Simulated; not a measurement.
# O6Ba2MoCo, r2SCAN: a self-consistent calculation at fixed positions

Program: an electronic-structure code (development build), plane waves with its own PAW datasets. The cell is disordered. It was generated, and needn't be a real material.

## Input

Lengths are in Å, energies in eV and positions fractional. Keys for the starting density, mixing and convergence are left out.

```yaml
crystal:
  lattice:
    - [3.787801, -0.132694, 3.616433]
    - [-0.197502, 6.137894, -1.35286]
    - [-1.81618, -0.122233, 4.633789]
  atoms:
    - { symbol: O, position: [0.530124, 0.293884, 0.132233] }
    - { symbol: O, position: [0.52442, 0.300747, 0.748819] }
    - { symbol: O, position: [0.922917, 0.723016, 0.708497] }
    - { symbol: O, position: [0.545679, 0.660826, 0.769397] }
    - { symbol: O, position: [0.141223, 0.69306, 0.873728] }
    - { symbol: O, position: [0.446259, 0.501635, 0.036091] }
    - { symbol: Ba, position: [0.005854, 0.153923, 0.987449] }
    - { symbol: Ba, position: [0.336775, 0.889428, 0.287751] }
    - { symbol: Mo, position: [0.770935, 0.604777, 0.283726], spin: 2.0 }
    - { symbol: Co, position: [0.942591, 0.395845, 0.576181], spin: -3.0 }
  symmetry: { detect: false, time_reversal: true }
kpoints:
  mp_grid: { grid: [4, 3, 4], shift: [0.0, 0.0, 0.0] }
magnetization:
  spin_polarized: true
scf:
  occupations: { method: tetrahedron }
  lower_state_search: "off"
hamiltonian:
  pseudopotentials: { kind: paw }
  xc: r2scan
basis:
  ecutwfc: 500
```

## Result

- Free energy: -25422.6670 eV per cell, -2542.2667 eV per atom (its zero depends on the PAW datasets)
- Valence electrons: 87
- k-points at the start of the run: 26
- Spin: collinear
- Total spin moment of the cell: about -0.8 μB

Electrons near each atom are the smooth valence density's integral over a sphere (radii in Å: O 0.95, Ba 1.40, Mo 1.40, Co 1.39). The spheres may overlap, only waves up to 11 Å⁻¹ are summed, and the values aren't ionic charges. The spin moments are the program's own, from other spheres that don't overlap.

| Atom | Electrons | Spin moment, μB |
|---|---|---|
| O 1 | 5.60 | -0.08 |
| O 2 | 5.53 | -0.62 |
| O 3 | 5.58 | -0.01 |
| O 4 | 5.53 | -0.13 |
| O 5 | 5.54 | 0.01 |
| O 6 | 5.56 | -0.19 |
| Ba 7 | 7.48 | 0.03 |
| Ba 8 | 7.50 | 0.01 |
| Mo 9 | 12.43 | 1.25 |
| Co 10 | 16.45 | -1.71 |

Long-wave Fourier components of the smooth valence density, as the integral over the cell of the density times exp(-iG·r), in electrons:

| h k l | d, Å | Re | Im |
|---|---|---|---|
| 0 1 0 | 6.094 | -26.6 | 1.21 |
| 1 0 0 | 4.808 | 5.76 | 10.3 |
| 0 0 1 | 4.552 | 0.77 | 5.34 |
| 1 0 1 | 4.106 | -12.0 | -0.48 |
| 1 -1 0 | 4.033 | -4.07 | -13.3 |
| 0 1 -1 | 3.947 | 4.41 | 6.19 |
| 1 -1 1 | 3.877 | 8.65 | -3.27 |
| 1 1 0 | 3.560 | -0.79 | -12.5 |
| 0 1 1 | 3.406 | 7.14 | -3.44 |
| 1 1 1 | 3.072 | 10.4 | 15.8 |
| 0 2 0 | 3.047 | -8.13 | 1.55 |
| 1 0 -1 | 2.843 | -14.5 | -15.7 |
| 1 -2 1 | 2.799 | 3.29 | 23.4 |
| 1 -2 0 | 2.736 | -2.11 | -2.20 |

This state isn't known to be the ground state.
